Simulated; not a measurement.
# Ni2Si2Tm, r2SCAN: a self-consistent calculation at fixed positions

Program: an electronic-structure code (development build), plane waves with its own PAW datasets. The cell matches entry 1537820 of the Crystallography Open Database, at 1.025 times its volume per atom.

## Input

Lengths are in Å, energies in eV and positions fractional. Keys for the starting density, mixing and convergence are left out.

```yaml
crystal:
  lattice:
    - [-1.97342957, 1.97342957, 4.79794477]
    - [1.97342957, -1.97342957, 4.79794477]
    - [1.97342957, 1.97342957, -4.79794477]
  atoms:
    - { symbol: Ni, position: [0.75, 0.25, 0.5], spin: 2.0 }
    - { symbol: Ni, position: [0.25, 0.75, 0.5], spin: 2.0 }
    - { symbol: Si, position: [0.375, 0.375, 0.0] }
    - { symbol: Si, position: [0.625, 0.625, 0.0] }
    - { symbol: Tm, position: [0.0, 0.0, 0.0], spin: 2.0 }
kpoints:
  mp_grid: { grid: [5, 5, 6], shift: [0.5, 0.5, 0.5] }
magnetization:
  spin_polarized: true
scf:
  occupations: { method: gaussian, width: 0.0204 }
hamiltonian:
  pseudopotentials: { kind: paw }
  xc: r2scan
basis:
  ecutwfc: 500
```

## Result

- Free energy: -25895.6249 eV per cell, -5179.1250 eV per atom (its zero depends on the PAW datasets)
- Energy extrapolated to zero smearing: -25895.6246 eV per cell
- Valence electrons: 67
- k-points at the start of the run: 75 (the crystal's symmetry wasn't imposed)
- Spin: collinear
- Total spin moment of the cell: about 1.9 μB

Electrons near each atom are the smooth valence density's integral over a sphere (radii in Å: Ni 1.38, Si 1.40, Tm 1.40). The spheres may overlap, only waves up to 11 Å⁻¹ are summed, and the values aren't ionic charges. The spin moments are the program's own, from other spheres that don't overlap.

| Atom | Electrons | Spin moment, μB |
|---|---|---|
| Ni 1 | 18.04 | 0.11 |
| Ni 2 | 18.04 | 0.11 |
| Si 3 | 3.78 | 0.00 |
| Si 4 | 3.78 | 0.00 |
| Tm 5 | 20.81 | 1.71 |

Long-wave Fourier components of the smooth valence density, as its integral over the cell times exp(-iG·r), in electrons:

| h k l | d, Å | Re | Im |
|---|---|---|---|
| 1 1 -1 | 4.798 | -12.8 | 0.00 |
| 1 0 -1 | 3.650 | 14.9 | 0.00 |
| 0 1 0 | 3.650 | 14.9 | 0.00 |
| 0 1 -1 | 3.650 | 14.9 | 0.00 |
| 1 0 0 | 3.650 | 14.9 | 0.00 |
| 1 -1 0 | 2.791 | -9.68 | 0.00 |
| 0 0 1 | 2.791 | -9.67 | 0.00 |
| 2 1 -2 | 2.485 | 14.6 | 0.00 |
| 1 2 -2 | 2.485 | 14.6 | 0.00 |
| 1 2 -1 | 2.485 | 14.6 | 0.00 |
| 2 1 -1 | 2.485 | 14.6 | 0.00 |
| 0 2 -1 | 2.412 | 37.6 | 0.00 |
| 1 1 0 | 2.412 | 37.6 | 0.00 |
| 1 1 -2 | 2.412 | 37.6 | 0.00 |

This state isn't known to be the ground state. An open f shell has many self-consistent states, and a run often ends in a higher one.
